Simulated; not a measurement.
# O6Ba2Sb2, r2SCAN: a self-consistent calculation at fixed positions

Program: an electronic-structure code (development build), plane waves with its own PAW datasets. The cell is a known structure type with other elements put in, at an estimated volume, with no exact symmetry. It was generated, and needn't be a real material.

## Input

Lengths are in Å, energies in eV and positions fractional. Keys for the starting density, mixing and convergence are left out.

```yaml
crystal:
  lattice:
    - [4.66109319, 0.01396968, -0.01933116]
    - [0.01792029, 5.912899, -0.01981801]
    - [-2.04634794, -0.0287741, 6.92884319]
  atoms:
    - { symbol: O, position: [0.178806, 0.020022, 0.323414] }
    - { symbol: O, position: [0.806859, 0.507314, 0.688175] }
    - { symbol: O, position: [0.788892, 0.981818, 0.683437] }
    - { symbol: O, position: [0.171639, 0.480171, 0.335219] }
    - { symbol: O, position: [0.657985, 0.239935, 0.10159] }
    - { symbol: O, position: [0.378727, 0.74342, 0.891392] }
    - { symbol: Ba, position: [0.306511, 0.235181, 0.699121] }
    - { symbol: Ba, position: [0.658312, 0.769074, 0.298117] }
    - { symbol: Sb, position: [0.088311, 0.251018, 0.147937] }
    - { symbol: Sb, position: [0.927045, 0.771823, 0.847836] }
kpoints:
  mp_grid: { grid: [4, 3, 3], shift: [0.5, 0.0, 0.0] }
magnetization:
  spin_polarized: false
scf:
  occupations: { method: fermi_dirac }
  lower_state_search: "off"
hamiltonian:
  pseudopotentials: { kind: paw }
  xc: r2scan
basis:
  ecutwfc: 500
```

## Result

- Free energy: -28341.6010 eV per cell, -2834.1601 eV per atom (its zero depends on the PAW datasets)
- Energy extrapolated to zero smearing: -28341.5552 eV per cell
- Valence electrons: 86
- k-points at the start of the run: 18
- Spin: not polarised

Electrons near each atom are the smooth valence density's integral over a sphere (radii in Å: O 0.95, Ba 1.40, Sb 1.40). The spheres may overlap, only waves up to 11 Å⁻¹ are summed, and the values aren't ionic charges.

| Atom | Electrons |
|---|---|
| O 1 | 5.76 |
| O 2 | 5.66 |
| O 3 | 5.87 |
| O 4 | 5.70 |
| O 5 | 5.63 |
| O 6 | 5.57 |
| Ba 7 | 7.32 |
| Ba 8 | 7.31 |
| Sb 9 | 13.87 |
| Sb 10 | 13.97 |

Long-wave Fourier components of the smooth valence density, as its integral over the cell times exp(-iG·r), in electrons:

| h k l | d, Å | Re | Im |
|---|---|---|---|
| 0 0 1 | 6.920 | 9.64 | 0.83 |
| 0 1 0 | 5.913 | 3.19 | -0.69 |
| 0 1 -1 | 4.510 | 16.3 | -0.56 |
| 0 1 1 | 4.481 | -14.7 | 0.43 |
| 1 0 0 | 4.465 | 15.6 | -0.09 |
| 1 0 -1 | 4.366 | 15.9 | 1.31 |
| 1 1 0 | 3.570 | -11.8 | -0.60 |
| 1 -1 0 | 3.556 | 11.6 | 2.87 |
| 1 1 -1 | 3.526 | 19.1 | -0.97 |
| 1 -1 -1 | 3.499 | -16.7 | -0.36 |
| 0 0 2 | 3.460 | -22.7 | 1.00 |
| 1 0 1 | 3.340 | -9.29 | 0.18 |
| 1 0 -2 | 3.219 | -16.0 | -1.57 |
| 0 1 -2 | 2.995 | 26.4 | -0.96 |

This state isn't known to be the ground state.
